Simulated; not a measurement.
# K2ScF6Na, r2SCAN: a self-consistent calculation at fixed positions

Program: an electronic-structure code (development build), plane waves with its own PAW datasets. The cell is a slab in vacuum. It was generated, and needn't be a real material.

## Input

Lengths are in Å, energies in eV and positions fractional. Keys for the starting density, mixing and convergence are left out.

```yaml
crystal:
  lattice:
    - [6.078474, 0.0, 0.0]
    - [-3.027748, -5.182377, 0.0]
    - [0.0, 0.0, 16.730124]
  atoms:
    - { symbol: K, position: [0.383983, 0.636687, 0.109363] }
    - { symbol: K, position: [0.052514, 0.017277, 0.249135] }
    - { symbol: Sc, position: [0.031022, 0.968542, 0.036749] }
    - { symbol: F, position: [0.366544, 0.136748, 0.106181] }
    - { symbol: F, position: [0.883374, 0.129544, 0.09671] }
    - { symbol: F, position: [0.058493, 0.524025, 0.256529] }
    - { symbol: F, position: [0.52841, 0.516361, 0.251857] }
    - { symbol: F, position: [0.555601, 0.999025, 0.25384] }
    - { symbol: F, position: [0.889888, 0.674827, 0.099492] }
    - { symbol: Na, position: [0.706951, 0.34172, 0.175632] }
kpoints:
  mp_grid: { grid: [4, 4, 1], shift: [0.0, 0.0, 0.0] }
magnetization:
  spin_polarized: false
scf:
  occupations: { method: gaussian, width: 0.1378 }
  lower_state_search: "off"
hamiltonian:
  pseudopotentials: { kind: paw }
  xc: r2scan
basis:
  ecutwfc: 500
```

## Result

- Free energy: -11579.4886 eV per cell, -1157.9489 eV per atom (its zero depends on the PAW datasets)
- Energy extrapolated to zero smearing: -11579.4405 eV per cell
- Valence electrons: 80
- k-points at the start of the run: 10
- Spin: not polarised

Electrons near each atom are the smooth valence density's integral over a sphere (radii in Å: K 1.40, Sc 1.40, F 0.96, Na 1.40). The spheres may overlap, only waves up to 11 Å⁻¹ are summed, and the values aren't ionic charges.

| Atom | Electrons |
|---|---|
| K 1 | 7.80 |
| K 2 | 7.78 |
| Sc 3 | 9.98 |
| F 4 | 6.70 |
| F 5 | 6.72 |
| F 6 | 6.58 |
| F 7 | 6.60 |
| F 8 | 6.58 |
| F 9 | 6.75 |
| Na 10 | 8.56 |

Long-wave Fourier components of the smooth valence density, as its integral over the cell times exp(-iG·r), in electrons:

| h k l | d, Å | Re | Im |
|---|---|---|---|
| 0 0 1 | 16.730 | 37.1 | -58.2 |
| 0 0 2 | 8.365 | -17.8 | -37.6 |
| 0 0 3 | 5.577 | -9.64 | -1.98 |
| 1 0 0 | 5.248 | 6.47 | 3.76 |
| 1 -1 0 | 5.238 | 5.62 | -6.78 |
| 0 1 0 | 5.182 | 5.63 | -2.57 |
| 1 0 1 | 5.008 | 11.8 | 1.77 |
| 1 0 -1 | 5.008 | 3.58 | 1.09 |
| 1 -1 1 | 4.999 | 3.59 | -4.63 |
| 1 -1 -1 | 4.999 | 11.3 | -6.29 |
| 0 1 1 | 4.950 | 3.92 | 0.50 |
| 0 1 -1 | 4.950 | 11.0 | -1.49 |
| 1 0 2 | 4.446 | 13.7 | -5.80 |
| 1 0 -2 | 4.446 | 5.49 | -1.71 |

This state isn't known to be the ground state.
